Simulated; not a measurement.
# Te6Cr2Ge2, a composed functional: a self-consistent calculation at fixed positions

Program: an electronic-structure code (development build), plane waves with its own PAW datasets. The cell matches entry 1543733 of the Crystallography Open Database, at 1.029 times its volume per atom.

## Input

Lengths are in Å, energies in eV and positions fractional. Keys for the starting density, mixing and convergence are left out.

```yaml
crystal:
  lattice:
    - [3.43726507, 1.98450693, 6.88021432]
    - [-3.43726507, 1.98450693, 6.88021432]
    - [0.0, -3.96901386, 6.88021432]
  atoms:
    - { symbol: Te, position: [0.9112, 0.5522, 0.2812] }
    - { symbol: Te, position: [0.2812, 0.9112, 0.5522] }
    - { symbol: Te, position: [0.5522, 0.2812, 0.9112] }
    - { symbol: Te, position: [0.0888, 0.4478, 0.7188] }
    - { symbol: Te, position: [0.7188, 0.0888, 0.4478] }
    - { symbol: Te, position: [0.4478, 0.7188, 0.0888] }
    - { symbol: Cr, position: [0.3302, 0.3302, 0.3302] }
    - { symbol: Cr, position: [0.6698, 0.6698, 0.6698] }
    - { symbol: Ge, position: [0.059, 0.059, 0.059] }
    - { symbol: Ge, position: [0.941, 0.941, 0.941] }
kpoints:
  mp_grid: { grid: [3, 3, 3], shift: [0.5, 0.5, 0.5] }
magnetization:
  spin_polarized: false
scf:
  occupations: { method: fermi_dirac }
  lower_state_search: "off"
hamiltonian:
  pseudopotentials: { kind: paw }
  xc: { exchange: r2scan, correlation: pbesol }
basis:
  ecutwfc: 500
```

## Result

- Free energy: -57414.0444 eV per cell, -5741.4044 eV per atom (its zero depends on the PAW datasets)
- Energy extrapolated to zero smearing: -57413.8803 eV per cell
- Valence electrons: 152
- k-points at the start of the run: 6
- Spin: not polarised

Electrons near each atom are the smooth valence density's integral over a sphere (radii in Å: Te 1.40, Cr 1.40, Ge 1.40). The spheres may overlap, only waves up to 11 Å⁻¹ are summed, and the values aren't ionic charges.

| Atom | Electrons |
|---|---|
| Te 1 | 14.14 |
| Te 2 | 14.14 |
| Te 3 | 14.14 |
| Te 4 | 14.14 |
| Te 5 | 14.14 |
| Te 6 | 14.14 |
| Cr 7 | 13.01 |
| Cr 8 | 13.01 |
| Ge 9 | 13.09 |
| Ge 10 | 13.09 |

Long-wave Fourier components of the smooth valence density, as its integral over the cell times exp(-iG·r), in electrons:

| h k l | d, Å | Re | Im |
|---|---|---|---|
| 1 1 1 | 6.880 | 33.9 | 0.00 |
| 0 0 1 | 5.720 | 3.19 | 0.00 |
| 0 1 0 | 5.720 | 3.19 | 0.00 |
| 1 0 0 | 5.720 | 3.19 | 0.00 |
| 0 1 1 | 5.157 | 1.88 | 0.00 |
| 1 1 0 | 5.157 | 1.88 | 0.00 |
| 1 0 1 | 5.157 | 1.88 | 0.00 |
| 1 1 2 | 3.899 | -4.09 | 0.00 |
| 1 2 1 | 3.899 | -4.09 | 0.00 |
| 2 1 1 | 3.899 | -4.09 | 0.00 |
| 2 2 2 | 3.440 | -54.7 | 0.00 |
| 0 1 -1 | 3.437 | 10.6 | 0.00 |
| 1 0 -1 | 3.437 | 10.6 | 0.00 |
| 1 -1 0 | 3.437 | 10.6 | 0.00 |

This state isn't known to be the ground state.
